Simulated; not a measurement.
# Br2, r2SCAN: a self-consistent calculation at fixed positions

Program: an electronic-structure code (development build), plane waves with its own PAW datasets. The system is an isolated atom, molecule or cluster in a periodic box.

## Input

Lengths are in Å, energies in eV and positions fractional. Keys for the starting density, mixing and convergence are left out.

```yaml
crystal:
  lattice:
    - [12.667901, 0.0, 0.0]
    - [0.0, 10.935552, 0.0]
    - [0.0, 0.0, 12.449139]
  atoms:
    - { symbol: Br, position: [0.792104, 0.444224, 0.556904] }
    - { symbol: Br, position: [0.610214, 0.383757, 0.507593] }
kpoints:
  mp_grid: { grid: [1, 1, 1], shift: [0.0, 0.0, 0.0] }
magnetization:
  spin_polarized: false
scf:
  occupations: { method: gaussian, width: 0.0217 }
  lower_state_search: "off"
hamiltonian:
  pseudopotentials: { kind: paw }
  xc: r2scan
basis:
  ecutwfc: 500
```

## Result

- Free energy: -5585.1508 eV per cell, -2792.5754 eV per atom (its zero depends on the PAW datasets)
- Energy extrapolated to zero smearing: -5585.1508 eV per cell
- Valence electrons: 14
- k-points at the start of the run: 1
- Spin: not polarised

Electrons near each atom are the smooth valence density's integral over a sphere (radii in Å: Br 1.40). The spheres may overlap, only waves up to 11 Å⁻¹ are summed, and the values aren't ionic charges.

| Atom | Electrons |
|---|---|
| Br 1 | 5.88 |
| Br 2 | 5.88 |

Long-wave Fourier components of the smooth valence density, as its integral over the cell times exp(-iG·r), in electrons:

| h k l | d, Å | Re | Im |
|---|---|---|---|
| 1 0 0 | 12.668 | -3.40 | 10.7 |
| 0 0 1 | 12.449 | -12.8 | 2.63 |
| 0 1 0 | 10.936 | -11.0 | -6.58 |
| 1 0 1 | 8.879 | 0.99 | -9.45 |
| 1 0 -1 | 8.879 | 5.61 | -10.0 |
| 1 1 0 | 8.278 | 6.79 | -6.00 |
| 1 -1 0 | 8.278 | -2.66 | -11.2 |
| 0 1 1 | 8.216 | 10.9 | 3.85 |
| 0 1 -1 | 8.216 | 9.04 | 8.31 |
| 1 1 1 | 6.893 | -4.37 | 5.81 |
| 1 1 -1 | 6.893 | -8.39 | 4.81 |
| 1 -1 1 | 6.893 | 4.26 | 9.15 |
| 1 -1 -1 | 6.893 | 0.35 | 11.4 |
| 2 0 0 | 6.334 | -3.97 | -2.80 |

This state isn't known to be the ground state.
